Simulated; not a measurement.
# Cd4As6P2, r2SCAN: a self-consistent calculation at fixed positions

Program: an electronic-structure code (development build), plane waves with its own PAW datasets. The cell is a known structure type with other elements put in, then strained and with its atoms displaced. It was generated, and needn't be a real material.

## Input

Lengths are in Å, energies in eV and positions fractional. Keys for the starting density, mixing and convergence are left out.

```yaml
crystal:
  lattice:
    - [3.803524, 4.223489, 0.040799]
    - [3.998191, -4.394939, 0.100347]
    - [1.340135, 0.01719, -7.470535]
  atoms:
    - { symbol: Cd, position: [0.142067, 0.8472, 0.001565] }
    - { symbol: Cd, position: [0.844183, 0.151746, 0.49628] }
    - { symbol: Cd, position: [0.64965, 0.363768, 0.920139] }
    - { symbol: Cd, position: [0.361939, 0.647919, 0.419649] }
    - { symbol: As, position: [0.165048, 0.086012, 0.678613] }
    - { symbol: As, position: [0.075875, 0.16786, 0.186153] }
    - { symbol: As, position: [0.038084, 0.442964, 0.951639] }
    - { symbol: As, position: [0.44923, 0.036609, 0.458422] }
    - { symbol: As, position: [0.41187, 0.328876, 0.242001] }
    - { symbol: As, position: [0.327585, 0.41764, 0.750605] }
    - { symbol: P, position: [0.619517, 0.883822, 0.958244] }
    - { symbol: P, position: [0.892445, 0.627311, 0.457236] }
kpoints:
  mp_grid: { grid: [3, 3, 3], shift: [0.5, 0.0, 0.5] }
magnetization:
  spin_polarized: false
scf:
  occupations: { method: gaussian, width: 0.018 }
  lower_state_search: "off"
hamiltonian:
  pseudopotentials: { kind: paw }
  xc: r2scan
basis:
  ecutwfc: 500
```

## Result

- Free energy: -63771.6431 eV per cell, -5314.3036 eV per atom (its zero depends on the PAW datasets)
- Energy extrapolated to zero smearing: -63771.6426 eV per cell
- Valence electrons: 180
- k-points at the start of the run: 14
- Spin: not polarised

Electrons near each atom are the smooth valence density's integral over a sphere (radii in Å: Cd 1.40, As 1.40, P 1.39). The spheres may overlap, only waves up to 11 Å⁻¹ are summed, and the values aren't ionic charges.

| Atom | Electrons |
|---|---|
| Cd 1 | 18.90 |
| Cd 2 | 19.04 |
| Cd 3 | 19.11 |
| Cd 4 | 18.99 |
| As 5 | 14.52 |
| As 6 | 14.55 |
| As 7 | 14.78 |
| As 8 | 14.66 |
| As 9 | 14.57 |
| As 10 | 14.68 |
| P 11 | 4.08 |
| P 12 | 4.10 |

Long-wave Fourier components of the smooth valence density, as its integral over the cell times exp(-iG·r), in electrons:

| h k l | d, Å | Re | Im |
|---|---|---|---|
| 0 0 1 | 7.493 | 0.02 | -0.37 |
| 0 1 0 | 5.875 | -1.03 | -38.0 |
| 1 0 0 | 5.612 | 0.61 | -36.4 |
| 0 1 1 | 4.900 | -17.9 | -6.21 |
| 1 0 1 | 4.786 | 17.5 | 5.12 |
| 0 1 -1 | 4.389 | -25.3 | 7.84 |
| 1 -1 0 | 4.306 | 3.06 | 1.38 |
| 1 0 -1 | 4.246 | 24.2 | -6.35 |
| 1 1 0 | 3.849 | 32.7 | -2.83 |
| 1 -1 1 | 3.753 | 10.1 | -33.8 |
| 0 0 2 | 3.747 | 32.7 | 22.8 |
| 1 -1 -1 | 3.714 | -7.07 | -33.5 |
| 1 1 1 | 3.669 | 0.44 | -0.29 |
| 0 1 2 | 3.334 | 2.92 | -3.73 |

This state isn't known to be the ground state.
